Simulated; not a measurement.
# Pt4Na2, PBE: a self-consistent calculation at fixed positions

Program: an electronic-structure code (development build), plane waves with its own PAW datasets. The cell is a known structure type with other elements put in, then strained and with its atoms displaced. It was generated, and needn't be a real material.

## Input

Lengths are in Å, energies in eV and positions fractional. Keys for the starting density, mixing and convergence are left out.

```yaml
crystal:
  lattice:
    - [0.041586, 3.809855, 3.659373]
    - [3.640443, 0.04224, 3.65872]
    - [3.681276, 3.850034, 0.001407]
  atoms:
    - { symbol: Pt, position: [0.629871, 0.654671, 0.594888] }
    - { symbol: Pt, position: [0.122454, 0.59149, 0.637039] }
    - { symbol: Pt, position: [0.621258, 0.599854, 0.135849] }
    - { symbol: Pt, position: [0.648099, 0.118496, 0.595996] }
    - { symbol: Na, position: [0.005741, 0.01694, 0.985338] }
    - { symbol: Na, position: [0.220196, 0.268732, 0.26398] }
kpoints:
  mp_grid: { grid: [4, 4, 4], shift: [0.0, 0.5, 0.0] }
magnetization:
  spin_polarized: false
scf:
  occupations: { method: fermi_dirac }
  lower_state_search: "off"
hamiltonian:
  pseudopotentials: { kind: paw }
  xc: pbe
basis:
  ecutwfc: 420
```

## Result

- Free energy: -53066.3199 eV per cell, -8844.3866 eV per atom (its zero depends on the PAW datasets)
- Energy extrapolated to zero smearing: -53066.2749 eV per cell
- Valence electrons: 90
- k-points at the start of the run: 32
- Spin: not polarised

Electrons near each atom are the smooth valence density's integral over a sphere (radii in Å: Pt 1.40, Na 1.40). The spheres may overlap, only waves up to 11 Å⁻¹ are summed, and the values aren't ionic charges.

| Atom | Electrons |
|---|---|
| Pt 1 | 17.19 |
| Pt 2 | 17.21 |
| Pt 3 | 17.20 |
| Pt 4 | 17.25 |
| Na 5 | 8.47 |
| Na 6 | 8.47 |

Long-wave Fourier components of the smooth valence density, as its integral over the cell times exp(-iG·r), in electrons:

| h k l | d, Å | Re | Im |
|---|---|---|---|
| 1 1 1 | 4.305 | -8.13 | -15.9 |
| 0 0 1 | 4.302 | -16.0 | 8.91 |
| 1 0 0 | 4.242 | -8.82 | 13.4 |
| 0 1 0 | 4.241 | -13.8 | 9.37 |
| 1 0 1 | 3.808 | 3.92 | -0.16 |
| 1 1 0 | 3.658 | -2.03 | -1.42 |
| 0 1 1 | 3.639 | -2.04 | 1.10 |
| 1 1 2 | 2.661 | 12.2 | 0.84 |
| 2 1 1 | 2.639 | 12.3 | 0.15 |
| 0 1 -1 | 2.638 | 11.6 | -3.04 |
| 1 -1 0 | 2.603 | 12.1 | 6.04 |
| 1 2 1 | 2.580 | 11.5 | 4.79 |
| 1 0 -1 | 2.580 | 11.3 | -5.78 |
| 2 1 2 | 2.293 | 18.4 | -16.0 |

This state isn't known to be the ground state.
